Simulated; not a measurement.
# B2Cr, a composed functional: a self-consistent calculation at fixed positions

Program: an electronic-structure code (development build), plane waves with its own PAW datasets. The cell matches entry 1510641 of the Crystallography Open Database, at 0.963 times its volume per atom.

## Input

Lengths are in Å, energies in eV and positions fractional. Keys for the starting density, mixing and convergence are left out.

```yaml
crystal:
  lattice:
    - [2.93327611, 0.0, 0.0]
    - [-1.46663805, 2.54029612, 0.0]
    - [0.0, 0.0, 3.03203961]
  atoms:
    - { symbol: B, position: [0.3333, 0.6667, 0.5] }
    - { symbol: B, position: [0.6666, 0.3333, 0.5] }
    - { symbol: Cr, position: [0.0, 0.0, 0.0], spin: 3.0 }
kpoints:
  mp_grid: { grid: [7, 7, 6], shift: [0, 0, 0] }
magnetization:
  spin_polarized: true
scf:
  occupations: { method: fermi_dirac }
hamiltonian:
  pseudopotentials: { kind: paw }
  xc:
    exchange: pbe
    correlation: pbe
    exx: { coeff: 0.423, omega: 0.158 }
basis:
  ecutwfc: 420
```

## Result

- Free energy: -3689.2034 eV per cell, -1229.7345 eV per atom (its zero depends on the PAW datasets)
- Energy extrapolated to zero smearing: -3689.1998 eV per cell
- Valence electrons: 20
- k-points at the start of the run: 64
- Spin: collinear
- Total spin moment of the cell: about 2.4 μB

Electrons near each atom are the smooth valence density's integral over a sphere (radii in Å: B 1.15, Cr 1.40). The spheres may overlap, only waves up to 11 Å⁻¹ are summed, and the values aren't ionic charges. The spin moments are the program's own, from other spheres that don't overlap.

| Atom | Electrons | Spin moment, μB |
|---|---|---|
| B 1 | 3.67 | -0.08 |
| B 2 | 3.67 | -0.08 |
| Cr 3 | 14.09 | 2.49 |

Long-wave Fourier components of the smooth valence density, as its integral over the cell times exp(-iG·r), in electrons:

| h k l | d, Å | Re | Im |
|---|---|---|---|
| 0 0 1 | 3.032 | 6.60 | 0.00 |
| 0 1 0 | 2.540 | 7.19 | 0.00 |
| 1 0 0 | 2.540 | 7.19 | 0.00 |
| 1 -1 0 | 2.540 | 7.19 | 0.00 |
| 0 1 1 | 1.947 | 6.90 | 0.00 |
| 0 1 -1 | 1.947 | 6.90 | 0.00 |
| 1 0 1 | 1.947 | 6.90 | 0.00 |
| 1 0 -1 | 1.947 | 6.90 | 0.00 |
| 1 -1 1 | 1.947 | 6.90 | 0.00 |
| 1 -1 -1 | 1.947 | 6.90 | 0.00 |
| 0 0 2 | 1.516 | 4.88 | 0.00 |
| 1 1 0 | 1.467 | 4.29 | 0.00 |
| 1 -2 0 | 1.467 | 4.29 | 0.00 |
| 2 -1 0 | 1.467 | 4.29 | 0.00 |

This state isn't known to be the ground state.
